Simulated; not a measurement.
# Ti2Sb2Se2, r2SCAN with spin-orbit coupling: a self-consistent calculation at fixed positions

Program: an electronic-structure code (development build), plane waves with its own PAW datasets. The cell is a known structure type with other elements put in, at an estimated volume. It was generated, and needn't be a real material.

## Input

Lengths are in Å, energies in eV and positions fractional. Keys for the starting density, mixing and convergence are left out.

```yaml
crystal:
  lattice:
    - [0.0, 5.211368, 0.0]
    - [3.547316, 0.0, 0.0]
    - [1.773658, 2.605684, -6.351016]
  atoms:
    - { symbol: Ti, position: [0.11847, 0.61847, 0.76306] }
    - { symbol: Ti, position: [0.88153, 0.38153, 0.23694] }
    - { symbol: Sb, position: [0.25672, 0.0, 0.0] }
    - { symbol: Sb, position: [0.74328, 0.0, 0.0] }
    - { symbol: Se, position: [0.29073, 0.29073, 0.41854] }
    - { symbol: Se, position: [0.70927, 0.70927, 0.58146] }
kpoints:
  mp_grid: { grid: [4, 5, 3], shift: [0.0, 0.5, 0.5] }
magnetization:
  noncollinear: true
  spin_orbit: true
scf:
  occupations: { method: gaussian, width: 0.0139 }
hamiltonian:
  pseudopotentials: { kind: paw_fr }
  xc: r2scan
basis:
  ecutwfc: 500
```

## Result

- Free energy: -28936.4432 eV per cell, -4822.7405 eV per atom (its zero depends on the PAW datasets)
- Energy extrapolated to zero smearing: -28936.4432 eV per cell
- Valence electrons: 86
- k-points at the start of the run: 31
- Spin: spinor wavefunctions, with every site's spin moment under 0.01 μB

Electrons near each atom are the smooth valence density's integral over a sphere (radii in Å: Ti 1.40, Sb 1.40, Se 1.40). The spheres may overlap, only waves up to 11 Å⁻¹ are summed, and the values aren't ionic charges.

| Atom | Electrons |
|---|---|
| Ti 1 | 10.97 |
| Ti 2 | 10.97 |
| Sb 3 | 13.57 |
| Sb 4 | 13.57 |
| Se 5 | 14.98 |
| Se 6 | 14.98 |

Long-wave Fourier components of the smooth valence density, as its integral over the cell times exp(-iG·r), in electrons:

| h k l | d, Å | Re | Im |
|---|---|---|---|
| 0 0 1 | 6.351 | 2.47 | 0.00 |
| 1 0 0 | 4.821 | 6.33 | 0.00 |
| 1 0 1 | 4.821 | 6.33 | 0.00 |
| 0 1 0 | 3.417 | 1.94 | 0.00 |
| 0 1 1 | 3.417 | 1.94 | 0.00 |
| 1 0 2 | 3.286 | 5.80 | 0.00 |
| 1 0 -1 | 3.286 | 5.80 | 0.00 |
| 0 0 2 | 3.175 | 15.4 | 0.00 |
| 1 1 1 | 2.932 | 6.47 | 0.00 |
| 1 -1 0 | 2.932 | 6.47 | 0.00 |
| 0 1 2 | 2.719 | 38.5 | 0.00 |
| 0 1 -1 | 2.719 | 38.5 | 0.00 |
| 1 1 0 | 2.662 | -19.3 | 0.00 |
| 1 1 2 | 2.662 | -19.3 | 0.00 |

This state isn't known to be the ground state.
